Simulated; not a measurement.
# Fe2N4C2, HSE06: a self-consistent calculation at fixed positions

Program: an electronic-structure code (development build), plane waves with its own PAW datasets. The cell is strained, with displaced atoms. It was generated, and needn't be a real material.

## Input

Lengths are in Å, energies in eV and positions fractional. Keys for the starting density, mixing and convergence are left out.

```yaml
crystal:
  lattice:
    - [1.590686, 2.840999, -0.036564]
    - [-1.607516, 2.850716, -0.023713]
    - [-0.036958, -0.100082, 9.321556]
  atoms:
    - { symbol: Fe, position: [0.998889, 0.036115, 0.501655] }
    - { symbol: Fe, position: [0.020633, 0.990491, 0.997766] }
    - { symbol: "N", position: [0.739429, 0.60074, 0.374775] }
    - { symbol: "N", position: [0.387732, 0.342565, 0.882364] }
    - { symbol: "N", position: [0.610389, 0.722391, 0.118454] }
    - { symbol: "N", position: [0.293477, 0.330327, 0.621773] }
    - { symbol: C, position: [0.671125, 0.711962, 0.251098] }
    - { symbol: C, position: [0.30463, 0.400486, 0.746873] }
kpoints:
  mp_grid: { grid: [5, 5, 1], shift: [0, 0, 0] }
magnetization:
  spin_polarized: false
scf:
  occupations: { method: fermi_dirac }
hamiltonian:
  pseudopotentials: { kind: paw }
  xc: hse06
basis:
  ecutwfc: 420
```

## Result

The hybrid ran on the mesh above. Its free energy and density were then corrected to a 6×6×2 mesh, by adding the change that a PBE run showed between the two meshes.

- Free energy: -10991.5068 eV per cell, -1373.9384 eV per atom (its zero depends on the PAW datasets)
- Valence electrons: 60
- k-points at the start of the run: 13
- Spin: not polarised

Electrons near each atom are the smooth valence density's integral over a sphere (radii in Å: Fe 1.40, N 1.02, C 1.06). The spheres may overlap, only waves up to 11 Å⁻¹ are summed, and the values aren't ionic charges.

| Atom | Electrons |
|---|---|
| Fe 1 | 15.58 |
| Fe 2 | 15.67 |
| N 3 | 5.46 |
| N 4 | 5.28 |
| N 5 | 5.35 |
| N 6 | 5.47 |
| C 7 | 5.27 |
| C 8 | 5.17 |

Long-wave Fourier components of the smooth valence density, as the integral over the cell of the density times exp(-iG·r), in electrons:

| h k l | d, Å | Re | Im |
|---|---|---|---|
| 0 0 1 | 9.320 | 0.17 | 0.27 |
| 0 0 2 | 4.660 | 22.3 | 0.04 |
| 0 0 3 | 3.107 | 0.70 | 1.05 |
| 1 1 0 | 2.845 | 13.6 | -2.70 |
| 0 1 0 | 2.795 | 13.0 | -1.50 |
| 1 0 0 | 2.781 | 14.1 | -1.36 |
| 1 1 -1 | 2.738 | 12.2 | 0.65 |
| 1 1 1 | 2.705 | -8.68 | 3.73 |
| 0 1 -1 | 2.680 | -8.38 | 4.93 |
| 1 0 -1 | 2.678 | -13.1 | -1.62 |
| 0 1 1 | 2.675 | 11.4 | 3.33 |
| 1 0 1 | 2.652 | 7.41 | -1.40 |
| 1 1 -2 | 2.452 | 22.0 | -4.83 |
| 1 0 -2 | 2.406 | 22.6 | -1.95 |

This state isn't known to be the ground state. Spin polarisation was switched off, and a magnetic state may lie much lower.
